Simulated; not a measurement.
# Ta5As4B6Si, PBE: a self-consistent calculation at fixed positions

Program: an electronic-structure code (development build), plane waves with its own PAW datasets. The cell is a stack of two films. It was generated, and needn't be a real material.

## Input

Lengths are in Å, energies in eV and positions fractional. Keys for the starting density, mixing and convergence are left out.

```yaml
crystal:
  lattice:
    - [6.51668, 0.029135, -0.069346]
    - [0.397039, -3.751307, 0.007322]
    - [-0.110326, -0.032456, 10.460516]
  atoms:
    - { symbol: Ta, position: [0.702934, 0.275424, 0.326945] }
    - { symbol: As, position: [0.456216, 0.399934, 0.547492] }
    - { symbol: As, position: [0.368077, 0.429896, 0.177448] }
    - { symbol: As, position: [0.919819, 0.150713, 0.109597] }
    - { symbol: As, position: [0.023049, 0.101683, 0.486281] }
    - { symbol: Ta, position: [0.642863, 0.8071, 0.112777] }
    - { symbol: Ta, position: [0.026013, 0.607471, 0.295736] }
    - { symbol: Ta, position: [0.761713, 0.749657, 0.545194] }
    - { symbol: Ta, position: [0.36234, 0.929827, 0.366088] }
    - { symbol: B, position: [0.466388, 0.974676, 0.942962] }
    - { symbol: B, position: [0.835035, 0.652317, 0.740199] }
    - { symbol: B, position: [0.66787, 0.971793, 0.81941] }
    - { symbol: B, position: [0.829134, 0.272106, 0.742303] }
    - { symbol: B, position: [0.182607, 0.949006, 0.943262] }
    - { symbol: B, position: [0.961445, 0.976242, 0.819939] }
    - { symbol: Si, position: [0.319253, 0.4914, 0.737172] }
kpoints:
  mp_grid: { grid: [3, 5, 2], shift: [0.5, 0.0, 0.0] }
magnetization:
  spin_polarized: false
scf:
  occupations: { method: fermi_dirac }
  lower_state_search: "off"
hamiltonian:
  pseudopotentials: { kind: paw }
  xc: pbe
basis:
  ecutwfc: 420
```

## Result

- Free energy: -70646.9849 eV per cell, -4415.4366 eV per atom (its zero depends on the PAW datasets)
- Energy extrapolated to zero smearing: -70646.8678 eV per cell
- Valence electrons: 147
- k-points at the start of the run: 16
- Spin: not polarised

Electrons near each atom are the smooth valence density's integral over a sphere (radii in Å: Ta 1.40, As 1.40, B 1.15, Si 1.40). The spheres may overlap, only waves up to 11 Å⁻¹ are summed, and the values aren't ionic charges.

| Atom | Electrons |
|---|---|
| Ta 1 | 11.54 |
| As 2 | 14.51 |
| As 3 | 14.40 |
| As 4 | 14.40 |
| As 5 | 14.54 |
| Ta 6 | 11.44 |
| Ta 7 | 11.40 |
| Ta 8 | 11.44 |
| Ta 9 | 11.35 |
| B 10 | 2.77 |
| B 11 | 3.61 |
| B 12 | 2.86 |
| B 13 | 3.48 |
| B 14 | 2.41 |
| B 15 | 3.13 |
| Si 16 | 2.92 |

Long-wave Fourier components of the smooth valence density, as its integral over the cell times exp(-iG·r), in electrons:

| h k l | d, Å | Re | Im |
|---|---|---|---|
| 0 0 1 | 10.459 | -23.3 | -38.9 |
| 1 0 0 | 6.482 | -1.43 | 12.6 |
| 1 0 -1 | 5.564 | 3.86 | 1.85 |
| 1 0 1 | 5.457 | -2.68 | 1.85 |
| 0 0 2 | 5.229 | 5.87 | -13.6 |
| 1 0 -2 | 4.114 | -8.08 | -3.67 |
| 1 0 2 | 4.028 | 9.69 | 9.20 |
| 0 1 0 | 3.753 | 2.88 | -10.2 |
| 0 1 1 | 3.539 | -1.42 | 5.44 |
| 0 1 -1 | 3.526 | 10.7 | 0.00 |
| 0 0 3 | 3.486 | -23.7 | -3.72 |
| 1 1 0 | 3.400 | 13.4 | 4.32 |
| 2 0 0 | 3.241 | 13.5 | 19.4 |
| 1 1 -1 | 3.239 | -5.52 | 5.11 |

This state isn't known to be the ground state.
